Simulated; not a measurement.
# O2F4Sn3, a composed functional: a self-consistent calculation at fixed positions

Program: an electronic-structure code (development build), plane waves with its own PAW datasets. The cell is a crystal's, with a point defect. It was generated, and needn't be a real material.

## Input

Lengths are in Å, energies in eV and positions fractional. Keys for the starting density, mixing and convergence are left out.

```yaml
crystal:
  lattice:
    - [4.714396, 4.117415, -0.034186]
    - [4.649796, -4.043056, 0.042413]
    - [0.698058, 0.053248, -5.068852]
  atoms:
    - { symbol: O, position: [0.412986, 0.423664, 0.681852] }
    - { symbol: O, position: [0.602123, 0.599665, 0.338951] }
    - { symbol: F, position: [0.843155, 0.493638, 0.78699] }
    - { symbol: F, position: [0.537534, 0.16048, 0.184233] }
    - { symbol: F, position: [0.142764, 0.538371, 0.205013] }
    - { symbol: F, position: [0.533947, 0.833469, 0.792463] }
    - { symbol: Sn, position: [0.292283, 0.716498, 0.481101] }
    - { symbol: Sn, position: [0.7059, 0.287668, 0.470636] }
    - { symbol: Sn, position: [0.239868, 0.201478, 0.98921] }
kpoints:
  mp_grid: { grid: [3, 3, 4], shift: [0.5, 0.5, 0.5] }
magnetization:
  spin_polarized: false
scf:
  occupations: { method: methfessel_paxton, width: 0.0732 }
  lower_state_search: "off"
hamiltonian:
  pseudopotentials: { kind: paw }
  xc:
    exchange: { pbe: { weight: 1.0, kappa: 0.786, mu: 0.2112 } }
    correlation: pbesol
basis:
  ecutwfc: 420
```

## Result

- Free energy: -22447.3194 eV per cell, -2494.1466 eV per atom (its zero depends on the PAW datasets)
- Energy extrapolated to zero smearing: -22447.3198 eV per cell
- Valence electrons: 82
- k-points at the start of the run: 18
- Spin: not polarised

Electrons near each atom are the smooth valence density's integral over a sphere (radii in Å: O 0.95, F 0.96, Sn 1.40). The spheres may overlap, only waves up to 11 Å⁻¹ are summed, and the values aren't ionic charges.

| Atom | Electrons |
|---|---|
| O 1 | 5.61 |
| O 2 | 5.56 |
| F 3 | 6.54 |
| F 4 | 6.69 |
| F 5 | 6.64 |
| F 6 | 6.54 |
| Sn 7 | 12.14 |
| Sn 8 | 12.15 |
| Sn 9 | 11.90 |

Long-wave Fourier components of the smooth valence density, as its integral over the cell times exp(-iG·r), in electrons:

| h k l | d, Å | Re | Im |
|---|---|---|---|
| 1 0 0 | 6.167 | -20.1 | -7.79 |
| 0 1 0 | 6.087 | -17.6 | -8.68 |
| 0 0 1 | 5.069 | -8.19 | -1.74 |
| 1 1 0 | 4.639 | 3.16 | -2.98 |
| 1 0 1 | 4.133 | 4.45 | -9.93 |
| 1 -1 0 | 4.079 | -12.2 | -2.07 |
| 0 1 1 | 4.047 | 6.84 | -10.5 |
| 0 1 -1 | 3.759 | 13.4 | -9.93 |
| 1 0 -1 | 3.730 | 10.6 | -8.52 |
| 1 1 1 | 3.679 | -20.0 | -6.17 |
| 1 1 -1 | 3.212 | -41.0 | 3.78 |
| 1 -1 1 | 3.208 | 13.0 | 4.02 |
| 1 -1 -1 | 3.149 | 15.9 | -8.18 |
| 2 0 0 | 3.083 | -12.3 | -6.65 |

This state isn't known to be the ground state.
